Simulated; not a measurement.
# KAuPb3, PBE: a self-consistent calculation at fixed positions

Program: an electronic-structure code (development build), plane waves with its own PAW datasets. The cell is a known structure type with other elements put in, then strained and with its atoms displaced. It was generated, and needn't be a real material.

## Input

Lengths are in Å, energies in eV and positions fractional. Keys for the starting density, mixing and convergence are left out.

```yaml
crystal:
  lattice:
    - [0.038713, 5.143718, 0.056821]
    - [5.078848, 0.038713, -0.029589]
    - [2.591672, 2.52805, -5.765257]
  atoms:
    - { symbol: K, position: [0.000777, 0.021492, 0.994592] }
    - { symbol: Au, position: [0.344663, 0.39728, 0.27188] }
    - { symbol: Pb, position: [0.613404, 0.600932, 0.78954] }
    - { symbol: Pb, position: [0.246316, 0.746214, 0.508428] }
    - { symbol: Pb, position: [0.763088, 0.276146, 0.488744] }
kpoints:
  mp_grid: { grid: [4, 4, 3], shift: [0.5, 0.0, 0.5] }
magnetization:
  spin_polarized: false
scf:
  occupations: { method: fermi_dirac }
  lower_state_search: "off"
hamiltonian:
  pseudopotentials: { kind: paw }
  xc: pbe
basis:
  ecutwfc: 420
```

## Result

- Free energy: -50406.8876 eV per cell, -10081.3775 eV per atom (its zero depends on the PAW datasets)
- Energy extrapolated to zero smearing: -50406.8530 eV per cell
- Valence electrons: 70
- k-points at the start of the run: 24
- Spin: not polarised

Electrons near each atom are the smooth valence density's integral over a sphere (radii in Å: K 1.40, Au 1.40, Pb 1.40). The spheres may overlap, only waves up to 11 Å⁻¹ are summed, and the values aren't ionic charges.

| Atom | Electrons |
|---|---|
| K 1 | 7.83 |
| Au 2 | 17.87 |
| Pb 3 | 12.12 |
| Pb 4 | 12.08 |
| Pb 5 | 12.08 |

Long-wave Fourier components of the smooth valence density, as its integral over the cell times exp(-iG·r), in electrons:

| h k l | d, Å | Re | Im |
|---|---|---|---|
| 0 0 1 | 5.777 | -15.1 | -5.17 |
| 1 0 0 | 4.737 | -8.84 | -6.00 |
| 0 1 1 | 4.669 | -8.29 | 6.09 |
| 1 0 1 | 4.660 | -13.2 | 4.48 |
| 0 1 0 | 4.629 | -16.0 | -3.81 |
| 1 1 1 | 3.641 | 10.5 | -0.40 |
| 1 -1 0 | 3.586 | 9.57 | 3.70 |
| 1 0 -1 | 3.116 | 17.8 | 1.48 |
| 1 1 0 | 3.091 | 21.3 | 2.25 |
| 0 1 2 | 3.086 | 20.1 | -3.01 |
| 1 -1 -1 | 3.080 | 16.3 | 4.10 |
| 1 1 2 | 3.071 | 19.7 | -5.89 |
| 0 1 -1 | 3.052 | 18.7 | -2.41 |
| 1 0 2 | 3.051 | 15.8 | 0.89 |

This state isn't known to be the ground state.
